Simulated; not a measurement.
# Ba2TiO6Co, PBE: a self-consistent calculation at fixed positions

Program: an electronic-structure code (development build), plane waves with its own PAW datasets. The cell is a known structure type with other elements put in, then strained and with its atoms displaced. It was generated, and needn't be a real material.

## Input

Lengths are in Å, energies in eV and positions fractional. Keys for the starting density, mixing and convergence are left out.

```yaml
crystal:
  lattice:
    - [-0.011797, 4.129834, 4.139551]
    - [4.057907, -0.011257, 4.139011]
    - [4.048201, 4.119587, -0.00155]
  atoms:
    - { symbol: Ba, position: [0.268721, 0.247715, 0.243558] }
    - { symbol: Ba, position: [0.76207, 0.719825, 0.749931] }
    - { symbol: Ti, position: [0.013314, 0.002989, 0.994422] }
    - { symbol: O, position: [0.772107, 0.236675, 0.235409] }
    - { symbol: O, position: [0.243957, 0.775046, 0.21336] }
    - { symbol: O, position: [0.227883, 0.777885, 0.768969] }
    - { symbol: O, position: [0.759869, 0.218814, 0.790332] }
    - { symbol: O, position: [0.221147, 0.227545, 0.772522] }
    - { symbol: O, position: [0.7806, 0.759087, 0.238684] }
    - { symbol: Co, position: [0.470613, 0.527716, 0.490478] }
kpoints:
  mp_grid: { grid: [4, 4, 4], shift: [0.5, 0.0, 0.0] }
magnetization:
  spin_polarized: false
scf:
  occupations: { method: fermi_dirac }
  lower_state_search: "off"
hamiltonian:
  pseudopotentials: { kind: paw }
  xc: pbe
basis:
  ecutwfc: 420
```

## Result

- Free energy: -22935.2074 eV per cell, -2293.5207 eV per atom (its zero depends on the PAW datasets)
- Energy extrapolated to zero smearing: -22935.0599 eV per cell
- Valence electrons: 85
- k-points at the start of the run: 32
- Spin: not polarised

Electrons near each atom are the smooth valence density's integral over a sphere (radii in Å: Ba 1.40, Ti 1.40, O 0.95, Co 1.39). The spheres may overlap, only waves up to 11 Å⁻¹ are summed, and the values aren't ionic charges.

| Atom | Electrons |
|---|---|
| Ba 1 | 7.38 |
| Ba 2 | 7.38 |
| Ti 3 | 12.84 |
| O 4 | 5.58 |
| O 5 | 5.64 |
| O 6 | 5.64 |
| O 7 | 5.59 |
| O 8 | 5.66 |
| O 9 | 5.56 |
| Co 10 | 16.11 |

Long-wave Fourier components of the smooth valence density, as its integral over the cell times exp(-iG·r), in electrons:

| h k l | d, Å | Re | Im |
|---|---|---|---|
| 1 0 0 | 4.754 | -1.24 | -3.41 |
| 0 1 0 | 4.753 | -1.74 | 2.23 |
| 0 0 1 | 4.738 | -0.10 | -0.62 |
| 1 1 1 | 4.735 | 0.06 | -1.68 |
| 1 1 0 | 4.140 | 22.8 | -1.59 |
| 1 0 1 | 4.130 | 22.4 | 3.49 |
| 0 1 1 | 4.059 | 22.7 | -2.00 |
| 0 1 -1 | 2.924 | 17.5 | -3.94 |
| 2 1 1 | 2.924 | 17.1 | 1.22 |
| 1 -1 0 | 2.903 | 16.4 | 2.05 |
| 1 0 -1 | 2.899 | 17.1 | -0.46 |
| 1 2 1 | 2.898 | 17.2 | -0.42 |
| 1 1 2 | 2.887 | 17.4 | 2.14 |
| 2 1 0 | 2.493 | -7.41 | -3.56 |

This state isn't known to be the ground state.
